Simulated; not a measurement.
# O8Dy, r2SCAN: a self-consistent calculation at fixed positions

Program: an electronic-structure code (development build), plane waves with its own PAW datasets. The system is an isolated atom, molecule or cluster in a periodic box.

## Input

Lengths are in Å, energies in eV and positions fractional. Keys for the starting density, mixing and convergence are left out.

```yaml
crystal:
  lattice:
    - [12.479029, 0.0, 0.0]
    - [0.0, 13.137709, 0.0]
    - [0.0, 0.0, 12.669018]
  atoms:
    - { symbol: O, position: [0.57837227, 0.595438452, 0.357555526] }
    - { symbol: O, position: [0.637000785, 0.397443195, 0.420093409] }
    - { symbol: O, position: [0.577235018, 0.655200343, 0.570221137] }
    - { symbol: O, position: [0.635561587, 0.458364195, 0.6336745] }
    - { symbol: O, position: [0.362999215, 0.601380015, 0.583782518] }
    - { symbol: O, position: [0.366418198, 0.544212329, 0.374394827] }
    - { symbol: Dy, position: [0.501676949, 0.502800274, 0.503704929], spin: 5 }
    - { symbol: O, position: [0.41970673, 0.407482038, 0.642444474] }
    - { symbol: O, position: [0.422375951, 0.344799657, 0.435130202] }
kpoints:
  mp_grid: { grid: [1, 1, 1], shift: [0.0, 0.0, 0.0] }
magnetization:
  spin_polarized: true
scf:
  occupations: { method: fermi_dirac }
hamiltonian:
  pseudopotentials: { kind: paw }
  xc: r2scan
basis:
  ecutwfc: 500
```

## Result

- Free energy: -15137.4139 eV per cell, -1681.9349 eV per atom (its zero depends on the PAW datasets)
- Energy extrapolated to zero smearing: -15137.3917 eV per cell
- Valence electrons: 68
- k-points at the start of the run: 1
- Spin: collinear
- Total spin moment of the cell: about 18.0 μB

Electrons near each atom are the smooth valence density's integral over a sphere (radii in Å: O 0.95, Dy 1.40). The spheres may overlap, only waves up to 11 Å⁻¹ are summed, and the values aren't ionic charges. The spin moments are the program's own, from other spheres that don't overlap.

| Atom | Electrons | Spin moment, μB |
|---|---|---|
| O 1 | 5.15 | 1.56 |
| O 2 | 5.16 | 1.55 |
| O 3 | 5.18 | 1.50 |
| O 4 | 5.16 | 1.54 |
| O 5 | 5.17 | 1.52 |
| O 6 | 5.16 | 1.54 |
| Dy 7 | 17.64 | 5.04 |
| O 8 | 5.16 | 1.54 |
| O 9 | 5.15 | 1.58 |

Long-wave Fourier components of the smooth valence density, as its integral over the cell times exp(-iG·r), in electrons:

| h k l | d, Å | Re | Im |
|---|---|---|---|
| 0 1 0 | 13.138 | -56.4 | 0.50 |
| 0 0 1 | 12.669 | -55.5 | 0.97 |
| 1 0 0 | 12.479 | -55.3 | 0.17 |
| 0 1 1 | 9.120 | 46.0 | -1.28 |
| 0 1 -1 | 9.120 | 46.1 | 0.54 |
| 1 1 0 | 9.048 | 46.0 | -0.64 |
| 1 -1 0 | 9.048 | 46.0 | 0.34 |
| 1 0 1 | 8.890 | 45.9 | -0.77 |
| 1 0 -1 | 8.890 | 45.7 | 0.72 |
| 1 1 1 | 7.363 | -38.3 | 1.07 |
| 1 1 -1 | 7.363 | -38.4 | -0.28 |
| 1 -1 1 | 7.363 | -37.6 | 0.37 |
| 1 -1 -1 | 7.363 | -38.6 | -1.07 |
| 0 2 0 | 6.569 | 30.2 | -0.84 |

This state isn't known to be the ground state.
